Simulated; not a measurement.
# InAg2Tm, a composed functional: a self-consistent calculation at fixed positions

Program: an electronic-structure code (development build), plane waves with its own PAW datasets. The cell is strained, with displaced atoms. It was generated, and needn't be a real material.

## Input

Lengths are in Å, energies in eV and positions fractional. Keys for the starting density, mixing and convergence are left out.

```yaml
crystal:
  lattice:
    - [-0.102888, 3.46331, 3.533884]
    - [3.408963, 0.026443, 3.404553]
    - [3.436705, 3.36172, -0.001299]
  atoms:
    - { symbol: In, position: [0.944008, 0.027059, 0.015609] }
    - { symbol: Ag, position: [0.177274, 0.276343, 0.253975] }
    - { symbol: Ag, position: [0.797142, 0.684797, 0.776857] }
    - { symbol: Tm, position: [0.468066, 0.468007, 0.547598] }
kpoints:
  mp_grid: { grid: [5, 5, 5], shift: [0.5, 0.5, 0.5] }
magnetization:
  spin_polarized: false
scf:
  occupations: { method: fermi_dirac }
  lower_state_search: "off"
hamiltonian:
  pseudopotentials: { kind: paw }
  xc:
    exchange: { pbe: { weight: 1.0, kappa: 0.864, mu: 0.1169 } }
    correlation: pbe
basis:
  ecutwfc: 420
```

## Result

- Free energy: -33301.2502 eV per cell, -8325.3125 eV per atom (its zero depends on the PAW datasets)
- Energy extrapolated to zero smearing: -33301.0398 eV per cell
- Valence electrons: 74
- k-points at the start of the run: 63
- Spin: not polarised

Electrons near each atom are the smooth valence density's integral over a sphere (radii in Å: In 1.40, Ag 1.40, Tm 1.40). The spheres may overlap, only waves up to 11 Å⁻¹ are summed, and the values aren't ionic charges.

| Atom | Electrons |
|---|---|
| In 1 | 11.56 |
| Ag 2 | 18.16 |
| Ag 3 | 18.21 |
| Tm 4 | 20.95 |

Long-wave Fourier components of the smooth valence density, as its integral over the cell times exp(-iG·r), in electrons:

| h k l | d, Å | Re | Im |
|---|---|---|---|
| 1 0 0 | 4.109 | 2.03 | 0.50 |
| 1 1 1 | 3.950 | -13.4 | -1.56 |
| 0 0 1 | 3.949 | -5.87 | 4.20 |
| 0 1 0 | 3.910 | -16.8 | -6.17 |
| 0 1 1 | 3.472 | -1.96 | -4.62 |
| 1 1 0 | 3.466 | -3.05 | 2.64 |
| 1 0 1 | 3.397 | 0.17 | 0.85 |
| 1 0 -1 | 2.500 | 38.1 | 13.0 |
| 2 1 1 | 2.472 | 36.8 | 10.1 |
| 1 -1 0 | 2.454 | 35.7 | 2.35 |
| 1 2 1 | 2.409 | 39.1 | 8.23 |
| 1 1 2 | 2.403 | 39.5 | -2.56 |
| 0 1 -1 | 2.383 | 36.5 | 10.2 |
| 2 1 0 | 2.134 | -13.5 | -6.64 |

This state isn't known to be the ground state.
